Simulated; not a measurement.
# K2Mg2F6, a composed functional: a self-consistent calculation at fixed positions

Program: an electronic-structure code (development build), plane waves with its own PAW datasets. The cell is strained, with displaced atoms. It was generated, and needn't be a real material.

## Input

Lengths are in Å, energies in eV and positions fractional. Keys for the starting density, mixing and convergence are left out.

```yaml
crystal:
  lattice:
    - [3.986976, -0.039101, -4.009355]
    - [0.001154, 4.075458, 0.040255]
    - [3.947697, 0.041409, 3.970076]
  atoms:
    - { symbol: K, position: [0.994607, 0.482811, 0.527793] }
    - { symbol: K, position: [0.529707, 0.492936, 0.982453] }
    - { symbol: Mg, position: [0.024088, 0.988028, 0.994648] }
    - { symbol: Mg, position: [0.509347, 0.985672, 0.520944] }
    - { symbol: F, position: [0.275743, 0.023511, 0.267239] }
    - { symbol: F, position: [0.749383, 0.999959, 0.72509] }
    - { symbol: F, position: [0.995147, 0.49303, 0.013745] }
    - { symbol: F, position: [0.498083, 0.482549, 0.482004] }
    - { symbol: F, position: [0.273152, 0.991526, 0.759344] }
    - { symbol: F, position: [0.780275, 0.025486, 0.277442] }
kpoints:
  mp_grid: { grid: [3, 5, 3], shift: [0.5, 0.5, 0.0] }
magnetization:
  spin_polarized: false
scf:
  occupations: { method: fermi_dirac }
  lower_state_search: "off"
hamiltonian:
  pseudopotentials: { kind: paw }
  xc: { exchange: r2scan, correlation: pbe }
basis:
  ecutwfc: 500
```

## Result

- Free energy: -11814.0486 eV per cell, -1181.4049 eV per atom (its zero depends on the PAW datasets)
- Energy extrapolated to zero smearing: -11814.0486 eV per cell
- Valence electrons: 80
- k-points at the start of the run: 23
- Spin: not polarised

Electrons near each atom are the smooth valence density's integral over a sphere (radii in Å: K 1.40, Mg 1.40, F 0.96). The spheres may overlap, only waves up to 11 Å⁻¹ are summed, and the values aren't ionic charges.

| Atom | Electrons |
|---|---|
| K 1 | 7.86 |
| K 2 | 7.85 |
| Mg 3 | 9.48 |
| Mg 4 | 10.37 |
| F 5 | 6.79 |
| F 6 | 6.84 |
| F 7 | 6.79 |
| F 8 | 6.79 |
| F 9 | 6.82 |
| F 10 | 6.78 |

Long-wave Fourier components of the smooth valence density, as its integral over the cell times exp(-iG·r), in electrons:

| h k l | d, Å | Re | Im |
|---|---|---|---|
| 1 0 0 | 5.654 | -0.82 | 0.99 |
| 0 0 1 | 5.598 | -2.46 | 2.09 |
| 0 1 0 | 4.075 | 15.6 | -2.23 |
| 1 0 -1 | 3.989 | 15.8 | -0.86 |
| 1 0 1 | 3.967 | 15.3 | -3.44 |
| 1 -1 0 | 3.327 | -1.38 | -1.80 |
| 0 1 1 | 3.317 | -4.42 | 1.82 |
| 1 1 0 | 3.285 | -0.40 | -2.10 |
| 0 1 -1 | 3.272 | -0.08 | -0.04 |
| 1 -1 -1 | 2.879 | 12.3 | -2.63 |
| 1 1 1 | 2.844 | 12.5 | -4.71 |
| 1 -1 1 | 2.841 | 11.9 | -7.25 |
| 2 0 0 | 2.827 | 12.7 | 1.39 |
| 1 1 -1 | 2.822 | 12.0 | -1.01 |

This state isn't known to be the ground state.
